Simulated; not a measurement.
# Mg3Pt2Si2, PBE: a self-consistent calculation at fixed positions

Program: an electronic-structure code (development build), plane waves with its own PAW datasets. The cell is a crystal's, with a point defect. It was generated, and needn't be a real material.

## Input

Lengths are in Å, energies in eV and positions fractional. Keys for the starting density, mixing and convergence are left out.

```yaml
crystal:
  lattice:
    - [2.042831, 3.554371, 0.034627]
    - [-2.167818, 3.626532, -0.021923]
    - [0.113553, 0.014727, 8.245962]
  atoms:
    - { symbol: Mg, position: [0.340959, 0.312929, 0.574474] }
    - { symbol: Mg, position: [0.703656, 0.624423, 0.076444] }
    - { symbol: Mg, position: [0.667334, 0.652662, 0.421209] }
    - { symbol: Pt, position: [0.285076, 0.383056, 0.225688] }
    - { symbol: Pt, position: [0.655246, 0.594548, 0.777781] }
    - { symbol: Si, position: [0.049817, 0.974472, 0.2616] }
    - { symbol: Si, position: [0.099451, 0.973153, 0.748523] }
kpoints:
  mp_grid: { grid: [5, 5, 3], shift: [0.0, 0.5, 0.0] }
magnetization:
  spin_polarized: false
scf:
  occupations: { method: fermi_dirac, width: 0.0145 }
  lower_state_search: "off"
hamiltonian:
  pseudopotentials: { kind: paw }
  xc: pbe
basis:
  ecutwfc: 420
```

## Result

- Free energy: -32090.0492 eV per cell, -4584.2927 eV per atom (its zero depends on the PAW datasets)
- Energy extrapolated to zero smearing: -32090.0476 eV per cell
- Valence electrons: 74
- k-points at the start of the run: 38
- Spin: not polarised

Electrons near each atom are the smooth valence density's integral over a sphere (radii in Å: Mg 1.40, Pt 1.40, Si 1.40). The spheres may overlap, only waves up to 11 Å⁻¹ are summed, and the values aren't ionic charges.

| Atom | Electrons |
|---|---|
| Mg 1 | 9.14 |
| Mg 2 | 9.31 |
| Mg 3 | 9.20 |
| Pt 4 | 17.37 |
| Pt 5 | 17.36 |
| Si 6 | 3.82 |
| Si 7 | 3.96 |

Long-wave Fourier components of the smooth valence density, as its integral over the cell times exp(-iG·r), in electrons:

| h k l | d, Å | Re | Im |
|---|---|---|---|
| 0 0 1 | 8.244 | -3.05 | -4.60 |
| 0 0 2 | 4.122 | -16.1 | -5.48 |
| 0 1 0 | 3.686 | -29.7 | 3.80 |
| 1 1 0 | 3.589 | -14.3 | -9.98 |
| 1 0 0 | 3.576 | -17.1 | 4.13 |
| 0 1 -1 | 3.393 | 4.51 | 3.10 |
| 0 1 1 | 3.338 | -7.64 | 7.52 |
| 1 0 1 | 3.312 | -8.32 | 2.76 |
| 1 1 1 | 3.296 | 15.6 | 1.08 |
| 1 1 -1 | 3.285 | -10.8 | -12.6 |
| 1 0 -1 | 3.251 | 14.5 | 9.43 |
| 0 1 -2 | 2.778 | 16.6 | 0.55 |
| 0 0 3 | 2.748 | -9.86 | -6.42 |
| 1 0 2 | 2.736 | -8.99 | 6.29 |

This state isn't known to be the ground state.
